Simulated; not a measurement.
# Pb6Th2, r2SCAN: a self-consistent calculation at fixed positions

Program: an electronic-structure code (development build), plane waves with its own PAW datasets. The cell is a known structure type with other elements put in, at an estimated volume. It was generated, and needn't be a real material.

## Input

Lengths are in Å, energies in eV and positions fractional. Keys for the starting density, mixing and convergence are left out.

```yaml
crystal:
  lattice:
    - [7.066098, 0.0, 0.0]
    - [-3.533049, 6.119424, 0.0]
    - [0.0, 0.0, 5.157536]
  atoms:
    - { symbol: Pb, position: [0.833, 0.666, 0.25] }
    - { symbol: Pb, position: [0.167, 0.833, 0.75] }
    - { symbol: Pb, position: [0.334, 0.167, 0.25] }
    - { symbol: Pb, position: [0.167, 0.334, 0.75] }
    - { symbol: Pb, position: [0.833, 0.167, 0.25] }
    - { symbol: Pb, position: [0.666, 0.833, 0.75] }
    - { symbol: Th, position: [0.3333, 0.6667, 0.25] }
    - { symbol: Th, position: [0.6666, 0.3333, 0.75] }
kpoints:
  mp_grid: { grid: [3, 3, 4], shift: [0.0, 0.0, 0.5] }
magnetization:
  spin_polarized: false
scf:
  occupations: { method: cold, width: 0.03 }
  lower_state_search: "off"
hamiltonian:
  pseudopotentials: { kind: paw }
  xc: r2scan
basis:
  ecutwfc: 500
```

## Result

- Free energy: -98014.9220 eV per cell, -12251.8653 eV per atom (its zero depends on the PAW datasets)
- Energy extrapolated to zero smearing: -98014.9214 eV per cell
- Valence electrons: 108
- k-points at the start of the run: 8
- Spin: not polarised

Electrons near each atom are the smooth valence density's integral over a sphere (radii in Å: Pb 1.40, Th 1.40). The spheres may overlap, only waves up to 11 Å⁻¹ are summed, and the values aren't ionic charges.

| Atom | Electrons |
|---|---|
| Pb 1 | 12.15 |
| Pb 2 | 12.15 |
| Pb 3 | 12.15 |
| Pb 4 | 12.15 |
| Pb 5 | 12.15 |
| Pb 6 | 12.15 |
| Th 7 | 8.53 |
| Th 8 | 8.53 |

Long-wave Fourier components of the smooth valence density, as its integral over the cell times exp(-iG·r), in electrons:

| h k l | d, Å | Re | Im |
|---|---|---|---|
| 0 1 0 | 6.119 | 2.82 | 0.00 |
| 1 0 0 | 6.119 | 2.81 | 0.00 |
| 1 -1 0 | 6.119 | 2.81 | 0.00 |
| 0 1 1 | 3.944 | -6.38 | 0.00 |
| 0 1 -1 | 3.944 | 6.38 | 0.00 |
| 1 0 1 | 3.944 | 6.39 | 0.00 |
| 1 0 -1 | 3.944 | -6.39 | 0.00 |
| 1 -1 1 | 3.944 | -6.39 | 0.00 |
| 1 -1 -1 | 3.944 | 6.39 | 0.00 |
| 1 1 0 | 3.533 | -7.50 | 0.00 |
| 1 -2 0 | 3.533 | -7.50 | 0.00 |
| 2 -1 0 | 3.533 | -7.50 | 0.01 |
| 0 2 0 | 3.060 | -26.9 | 0.00 |
| 2 0 0 | 3.060 | -26.9 | 0.00 |

This state isn't known to be the ground state.
